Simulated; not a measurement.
# Bi2La2Cs2Pb6, PBE: a self-consistent calculation at fixed positions

Program: an electronic-structure code (development build), plane waves with its own PAW datasets. The cell is a known structure type with other elements put in, then strained and with its atoms displaced. It was generated, and needn't be a real material.

## Input

Lengths are in Å, energies in eV and positions fractional. Keys for the starting density, mixing and convergence are left out.

```yaml
crystal:
  lattice:
    - [4.472172, -0.024154, 0.013785]
    - [2.279254, -8.030216, 0.021568]
    - [-0.035731, 0.021284, -11.637457]
  atoms:
    - { symbol: Bi, position: [0.457958, 0.08959, 0.750566] }
    - { symbol: Bi, position: [0.542887, 0.909655, 0.252753] }
    - { symbol: La, position: [0.991819, 0.001322, 0.99953] }
    - { symbol: La, position: [0.006965, 0.000197, 0.503959] }
    - { symbol: Cs, position: [0.740991, 0.517969, 0.750186] }
    - { symbol: Cs, position: [0.252413, 0.487371, 0.254116] }
    - { symbol: Pb, position: [0.367272, 0.249179, 0.94871] }
    - { symbol: Pb, position: [0.621026, 0.748293, 0.445749] }
    - { symbol: Pb, position: [0.632958, 0.746124, 0.052753] }
    - { symbol: Pb, position: [0.34927, 0.262334, 0.552539] }
    - { symbol: Pb, position: [0.060381, 0.877219, 0.751223] }
    - { symbol: Pb, position: [0.945429, 0.124581, 0.248528] }
kpoints:
  mp_grid: { grid: [4, 3, 2], shift: [0.0, 0.5, 0.0] }
magnetization:
  spin_polarized: false
scf:
  occupations: { method: cold, width: 0.0561 }
  lower_state_search: "off"
hamiltonian:
  pseudopotentials: { kind: paw }
  xc: pbe
basis:
  ecutwfc: 420
```

## Result

- Free energy: -120069.4499 eV per cell, -10005.7875 eV per atom (its zero depends on the PAW datasets)
- Energy extrapolated to zero smearing: -120069.4497 eV per cell
- Valence electrons: 154
- k-points at the start of the run: 14
- Spin: not polarised

Electrons near each atom are the smooth valence density's integral over a sphere (radii in Å: Bi 1.40, La 1.40, Cs 1.40, Pb 1.40). The spheres may overlap, only waves up to 11 Å⁻¹ are summed, and the values aren't ionic charges.

| Atom | Electrons |
|---|---|
| Bi 1 | 13.17 |
| Bi 2 | 13.18 |
| La 3 | 8.43 |
| La 4 | 8.40 |
| Cs 5 | 6.70 |
| Cs 6 | 6.70 |
| Pb 7 | 12.23 |
| Pb 8 | 12.25 |
| Pb 9 | 12.20 |
| Pb 10 | 12.19 |
| Pb 11 | 12.29 |
| Pb 12 | 12.26 |

Long-wave Fourier components of the smooth valence density, as its integral over the cell times exp(-iG·r), in electrons:

| h k l | d, Å | Re | Im |
|---|---|---|---|
| 0 0 1 | 11.637 | -0.10 | 0.04 |
| 0 1 0 | 8.018 | 43.2 | 0.15 |
| 0 1 -1 | 6.614 | -10.2 | -0.48 |
| 0 1 1 | 6.591 | 12.1 | 0.01 |
| 0 0 2 | 5.819 | -7.62 | 0.50 |
| 0 1 -2 | 4.717 | -9.36 | -0.84 |
| 0 1 2 | 4.701 | -10.7 | -0.05 |
| 1 1 0 | 4.320 | -18.9 | -1.54 |
| 1 0 0 | 4.296 | -15.8 | -1.46 |
| 1 1 -1 | 4.059 | 13.1 | 0.86 |
| 1 1 1 | 4.041 | -13.0 | 1.28 |
| 1 0 -1 | 4.036 | -12.2 | 1.37 |
| 1 0 1 | 4.023 | 12.1 | 2.16 |
| 0 2 0 | 4.009 | -8.47 | 0.33 |

This state isn't known to be the ground state.
